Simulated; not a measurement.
# NbO5H5, a composed functional: a self-consistent calculation at fixed positions

Program: an electronic-structure code (development build), plane waves with its own PAW datasets. The system is an isolated atom, molecule or cluster in a periodic box.

## Input

Lengths are in Å, energies in eV and positions fractional. Keys for the starting density, mixing and convergence are left out.

```yaml
crystal:
  lattice:
    - [12.535186, 0.0, 0.0]
    - [0.0, 12.535186, 0.0]
    - [0.0, 0.0, 12.535186]
  atoms:
    - { symbol: Nb, position: [0.5, 0.5, 0.5], spin: 1 }
    - { symbol: O, position: [0.667614917, 0.5, 0.5] }
    - { symbol: H, position: [0.700322849, 0.5, 0.570202389] }
    - { symbol: O, position: [0.416192541, 0.645158777, 0.5] }
    - { symbol: H, position: [0.399838576, 0.673484676, 0.570202389] }
    - { symbol: O, position: [0.416192541, 0.354841223, 0.5] }
    - { symbol: H, position: [0.399838576, 0.326515324, 0.570202389] }
    - { symbol: O, position: [0.5, 0.5, 0.667614917] }
    - { symbol: H, position: [0.5, 0.570202389, 0.700322849] }
    - { symbol: O, position: [0.5, 0.5, 0.332385083] }
    - { symbol: H, position: [0.5, 0.570202389, 0.299677151] }
kpoints:
  mp_grid: { grid: [1, 1, 1], shift: [0.0, 0.0, 0.0] }
magnetization:
  spin_polarized: true
scf:
  occupations: { method: cold, width: 0.0567 }
hamiltonian:
  pseudopotentials: { kind: paw }
  xc: { exchange: rpbe, correlation: vwn5 }
basis:
  ecutwfc: 420
```

## Result

- Free energy: -7576.7399 eV per cell, -688.7945 eV per atom (its zero depends on the PAW datasets)
- Energy extrapolated to zero smearing: -7576.7399 eV per cell
- Valence electrons: 48
- k-points at the start of the run: 1
- Spin: collinear, with every site's spin moment under 0.01 μB

Electrons near each atom are the smooth valence density's integral over a sphere (radii in Å: Nb 1.40, O 0.95, H 0.66). The spheres may overlap, only waves up to 11 Å⁻¹ are summed, and the values aren't ionic charges.

| Atom | Electrons |
|---|---|
| Nb 1 | 11.09 |
| O 2 | 5.78 |
| H 3 | 1.04 |
| O 4 | 5.78 |
| H 5 | 1.04 |
| O 6 | 5.77 |
| H 7 | 1.04 |
| O 8 | 5.79 |
| H 9 | 1.04 |
| O 10 | 5.77 |
| H 11 | 1.04 |

Long-wave Fourier components of the smooth valence density, as its integral over the cell times exp(-iG·r), in electrons:

| h k l | d, Å | Re | Im |
|---|---|---|---|
| 0 0 1 | 12.535 | -39.1 | 0.92 |
| 0 1 0 | 12.535 | -40.9 | 0.62 |
| 1 0 0 | 12.535 | -41.0 | -1.01 |
| 0 1 1 | 8.864 | 32.5 | -0.87 |
| 0 1 -1 | 8.864 | 32.5 | 0.38 |
| 1 0 1 | 8.864 | 32.6 | 0.35 |
| 1 0 -1 | 8.864 | 32.5 | 1.60 |
| 1 1 0 | 8.864 | 35.0 | -2.45 |
| 1 -1 0 | 8.864 | 35.0 | -1.25 |
| 1 1 1 | 7.237 | -26.9 | 2.40 |
| 1 1 -1 | 7.237 | -27.1 | 1.63 |
| 1 -1 1 | 7.237 | -26.9 | 1.94 |
| 1 -1 -1 | 7.237 | -27.1 | 1.17 |
| 0 0 2 | 6.268 | 22.2 | -1.53 |

This state isn't known to be the ground state.
